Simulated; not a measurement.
# Si2Be4O6Br2, RPBE: a self-consistent calculation at fixed positions

Program: an electronic-structure code (development build), plane waves with its own PAW datasets. The cell is a slab in vacuum. It was generated, and needn't be a real material.

## Input

Lengths are in Å, energies in eV and positions fractional. Keys for the starting density, mixing and convergence are left out.

```yaml
crystal:
  lattice:
    - [9.978694, 0.0, 0.0]
    - [-1.26273, 4.905256, 0.0]
    - [0.0, 0.0, 15.079241]
  atoms:
    - { symbol: Si, position: [0.313453, 0.351916, 0.257448] }
    - { symbol: Si, position: [0.776774, 0.065248, 0.115579] }
    - { symbol: Be, position: [0.306379, 0.308854, 0.063805] }
    - { symbol: Be, position: [0.225191, 0.822817, 0.169117] }
    - { symbol: Be, position: [0.694712, 0.537046, 0.027075] }
    - { symbol: Be, position: [0.858953, 0.604856, 0.202468] }
    - { symbol: O, position: [0.319896, 0.638613, 0.260351] }
    - { symbol: O, position: [0.26727, 0.661334, 0.066974] }
    - { symbol: O, position: [0.295808, 0.160075, 0.173978] }
    - { symbol: O, position: [0.777439, 0.73318, 0.117492] }
    - { symbol: O, position: [0.75186, 0.205911, 0.030406] }
    - { symbol: O, position: [0.803669, 0.22207, 0.206744] }
    - { symbol: Br, position: [0.511748, 0.429939, 0.045957] }
    - { symbol: Br, position: [0.051498, 0.698566, 0.189614] }
kpoints:
  mp_grid: { grid: [2, 4, 1], shift: [0.0, 0.5, 0.0] }
magnetization:
  spin_polarized: false
scf:
  occupations: { method: fermi_dirac }
  lower_state_search: "off"
hamiltonian:
  pseudopotentials: { kind: paw }
  xc: rpbe
basis:
  ecutwfc: 420
```

## Result

- Free energy: -10645.4509 eV per cell, -760.3893 eV per atom (its zero depends on the PAW datasets)
- Energy extrapolated to zero smearing: -10645.3946 eV per cell
- Valence electrons: 66
- k-points at the start of the run: 4
- Spin: not polarised

Electrons near each atom are the smooth valence density's integral over a sphere (radii in Å: Si 1.40, Be 1.31, O 0.95, Br 1.40). The spheres may overlap, only waves up to 11 Å⁻¹ are summed, and the values aren't ionic charges.

| Atom | Electrons |
|---|---|
| Si 1 | 6.24 |
| Si 2 | 6.55 |
| Be 3 | 2.06 |
| Be 4 | 3.30 |
| Be 5 | 2.62 |
| Be 6 | 2.55 |
| O 7 | 5.88 |
| O 8 | 5.52 |
| O 9 | 5.90 |
| O 10 | 5.82 |
| O 11 | 5.83 |
| O 12 | 5.78 |
| Br 13 | 6.41 |
| Br 14 | 6.52 |

Long-wave Fourier components of the smooth valence density, as its integral over the cell times exp(-iG·r), in electrons:

| h k l | d, Å | Re | Im |
|---|---|---|---|
| 0 0 1 | 15.079 | 36.1 | -43.4 |
| 1 0 0 | 9.664 | -2.85 | -1.79 |
| 1 0 1 | 8.136 | -9.39 | 3.86 |
| 1 0 -1 | 8.136 | 2.00 | 7.54 |
| 0 0 2 | 7.540 | -5.87 | -33.1 |
| 1 0 2 | 5.944 | -4.03 | 8.38 |
| 1 0 -2 | 5.944 | -10.7 | 12.1 |
| 0 0 3 | 5.026 | -8.07 | -4.95 |
| 0 1 0 | 4.905 | -8.94 | -0.17 |
| 1 -1 0 | 4.894 | -4.67 | 0.99 |
| 2 0 0 | 4.832 | -25.8 | 13.1 |
| 0 1 1 | 4.665 | -2.70 | 3.35 |
| 0 1 -1 | 4.665 | -6.38 | -6.00 |
| 1 -1 1 | 4.655 | -1.03 | 1.62 |

This state isn't known to be the ground state.
